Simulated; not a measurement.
# O12Ni2La4Mo2, PBE +U: a self-consistent calculation at fixed positions

Program: an electronic-structure code (development build), plane waves with its own PAW datasets. The cell is a known structure type with other elements put in, at an estimated volume. It was generated, and needn't be a real material.

## Input

Lengths are in Å, energies in eV and positions fractional. Keys for the starting density, mixing and convergence are left out.

```yaml
crystal:
  lattice:
    - [0.0, 7.95838326, 7.95838326]
    - [3.97919163, 0.0, 3.97919163]
    - [3.97919163, 3.97919163, 0.0]
  atoms:
    - { symbol: O, position: [0.375, 0.25, 0.25] }
    - { symbol: O, position: [0.875, 0.25, 0.25] }
    - { symbol: O, position: [0.125, 0.75, 0.25] }
    - { symbol: O, position: [0.625, 0.75, 0.25] }
    - { symbol: O, position: [0.125, 0.75, 0.75] }
    - { symbol: O, position: [0.625, 0.75, 0.75] }
    - { symbol: O, position: [0.375, 0.25, 0.75] }
    - { symbol: O, position: [0.875, 0.25, 0.75] }
    - { symbol: O, position: [0.125, 0.25, 0.75] }
    - { symbol: O, position: [0.625, 0.25, 0.75] }
    - { symbol: O, position: [0.375, 0.75, 0.25] }
    - { symbol: O, position: [0.875, 0.75, 0.25] }
    - { symbol: Ni, position: [0.25, 0.5, 0.5] }
    - { symbol: Ni, position: [0.75, 0.5, 0.5] }
    - { symbol: La, position: [0.125, 0.25, 0.25] }
    - { symbol: La, position: [0.625, 0.25, 0.25] }
    - { symbol: La, position: [0.375, 0.75, 0.75] }
    - { symbol: La, position: [0.875, 0.75, 0.75] }
    - { symbol: Mo, position: [0.0, 0.0, 0.0] }
    - { symbol: Mo, position: [0.5, 0.0, 0.0] }
kpoints:
  mp_grid: { grid: [2, 4, 4], shift: [0.5, 0.0, 0.0] }
magnetization:
  spin_polarized: true
scf:
  occupations: { method: fermi_dirac }
hamiltonian:
  pseudopotentials: { kind: paw }
  xc: pbe
  hubbard:
    projectors: all-electron-ortho-atomic
    sites:
      - { species: Mo, l: d, u: 1.65, j: 0.85 }
      - { species: Ni, l: d, u: 6.24, j: 0.69 }
basis:
  ecutwfc: 420
```

## Result

- Free energy: -53414.0084 eV per cell, -2670.7004 eV per atom (its zero depends on the PAW datasets)
- Energy extrapolated to zero smearing: -53413.8999 eV per cell
- Valence electrons: 180
- k-points at the start of the run: 16 (the crystal's symmetry wasn't imposed)
- Spin: collinear
- Total spin moment of the cell: about 8.0 μB

Electrons near each atom are the smooth valence density's integral over a sphere (radii in Å: O 0.95, Ni 1.38, La 1.40, Mo 1.40). The spheres may overlap, only waves up to 11 Å⁻¹ are summed, and the values aren't ionic charges. The spin moments are the program's own, from other spheres that don't overlap.

| Atom | Electrons | Spin moment, μB |
|---|---|---|
| O 1 | 5.72 | 0.05 |
| O 2 | 5.72 | 0.05 |
| O 3 | 5.72 | 0.05 |
| O 4 | 5.72 | 0.05 |
| O 5 | 5.72 | 0.05 |
| O 6 | 5.72 | 0.05 |
| O 7 | 5.72 | 0.05 |
| O 8 | 5.72 | 0.05 |
| O 9 | 5.72 | 0.05 |
| O 10 | 5.72 | 0.05 |
| O 11 | 5.72 | 0.05 |
| O 12 | 5.72 | 0.05 |
| Ni 13 | 18.07 | 1.70 |
| Ni 14 | 18.07 | 1.70 |
| La 15 | 8.06 | 0.07 |
| La 16 | 8.06 | 0.07 |
| La 17 | 8.06 | 0.07 |
| La 18 | 8.06 | 0.07 |
| Mo 19 | 13.45 | 0.96 |
| Mo 20 | 13.45 | 0.96 |

Long-wave Fourier components of the smooth valence density, as its integral over the cell times exp(-iG·r), in electrons:

| h k l | d, Å | Re | Im |
|---|---|---|---|
| 0 1 0 | 4.595 | -10.3 | 0.00 |
| 2 0 0 | 4.595 | -10.4 | 0.00 |
| 2 1 1 | 4.595 | -10.3 | 0.00 |
| 0 0 1 | 4.595 | -10.3 | 0.00 |
| 2 1 0 | 3.979 | 46.4 | 0.00 |
| 0 1 1 | 3.979 | 46.4 | 0.00 |
| 2 0 1 | 3.979 | 46.4 | 0.00 |
| 0 1 -1 | 2.814 | 37.3 | 0.00 |
| 2 0 -1 | 2.814 | 37.3 | 0.00 |
| 2 2 1 | 2.814 | 37.3 | 0.00 |
| 2 -1 0 | 2.814 | 37.3 | 0.00 |
| 4 1 1 | 2.814 | 37.3 | 0.00 |
| 2 1 2 | 2.814 | 37.3 | 0.00 |
| 0 2 1 | 2.400 | -12.1 | 0.00 |

This state isn't known to be the ground state.
